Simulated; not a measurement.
# CsO8ZnSe2, r2SCAN: a self-consistent calculation at fixed positions

Program: an electronic-structure code (development build), plane waves with its own PAW datasets. The cell is a known structure type with other elements put in, at an estimated volume. It was generated, and needn't be a real material.

## Input

Lengths are in Å, energies in eV and positions fractional. Keys for the starting density, mixing and convergence are left out.

```yaml
crystal:
  lattice:
    - [0.0, 5.285157, 0.0]
    - [5.453823, -2.642579, 0.0]
    - [3.3298, 0.0, -6.693161]
  atoms:
    - { symbol: Cs, position: [0.5, 0.0, 0.5] }
    - { symbol: O, position: [0.6757, 0.3514, 0.074] }
    - { symbol: O, position: [0.3243, 0.6486, 0.926] }
    - { symbol: Zn, position: [0.0, 0.0, 0.0] }
    - { symbol: O, position: [0.3695, 0.2332, 0.7903] }
    - { symbol: O, position: [0.1363, 0.7668, 0.2097] }
    - { symbol: O, position: [0.6305, 0.7668, 0.2097] }
    - { symbol: O, position: [0.8637, 0.2332, 0.7903] }
    - { symbol: Se, position: [0.6995, 0.399, 0.8421] }
    - { symbol: Se, position: [0.3005, 0.601, 0.1579] }
    - { symbol: O, position: [0.8538, 0.7076, 0.67] }
    - { symbol: O, position: [0.1462, 0.2924, 0.33] }
kpoints:
  mp_grid: { grid: [4, 4, 3], shift: [0.0, 0.0, 0.5] }
magnetization:
  spin_polarized: false
scf:
  occupations: { method: fermi_dirac }
  lower_state_search: "off"
hamiltonian:
  pseudopotentials: { kind: paw }
  xc: r2scan
basis:
  ecutwfc: 500
```

## Result

- Free energy: -24506.5433 eV per cell, -2042.2119 eV per atom (its zero depends on the PAW datasets)
- Energy extrapolated to zero smearing: -24506.4384 eV per cell
- Valence electrons: 101
- k-points at the start of the run: 17
- Spin: not polarised

Electrons near each atom are the smooth valence density's integral over a sphere (radii in Å: Cs 1.40, O 0.95, Zn 1.40, Se 1.40). The spheres may overlap, only waves up to 11 Å⁻¹ are summed, and the values aren't ionic charges.

| Atom | Electrons |
|---|---|
| Cs 1 | 6.68 |
| O 2 | 5.76 |
| O 3 | 5.76 |
| Zn 4 | 11.34 |
| O 5 | 5.69 |
| O 6 | 5.69 |
| O 7 | 5.69 |
| O 8 | 5.69 |
| Se 9 | 17.90 |
| Se 10 | 17.90 |
| O 11 | 5.80 |
| O 12 | 5.80 |

Long-wave Fourier components of the smooth valence density, as its integral over the cell times exp(-iG·r), in electrons:

| h k l | d, Å | Re | Im |
|---|---|---|---|
| 0 0 1 | 6.693 | 29.7 | 0.00 |
| 0 1 1 | 5.198 | 9.66 | 0.00 |
| 0 1 0 | 4.883 | -12.4 | 0.00 |
| 1 0 0 | 4.648 | -2.29 | 0.00 |
| 1 -1 0 | 4.648 | -2.29 | 0.00 |
| 1 -1 -1 | 4.265 | -20.2 | 0.00 |
| 1 0 1 | 4.265 | -20.2 | 0.00 |
| 0 1 2 | 3.610 | 40.4 | 0.00 |
| 1 0 -1 | 3.487 | 23.2 | 0.00 |
| 1 -1 1 | 3.487 | 23.2 | 0.00 |
| 0 0 2 | 3.347 | -12.5 | 0.00 |
| 0 1 -1 | 3.305 | -25.7 | 0.00 |
| 1 -1 -2 | 3.038 | -3.18 | 0.00 |
| 1 0 2 | 3.038 | -3.18 | 0.00 |

This state isn't known to be the ground state.
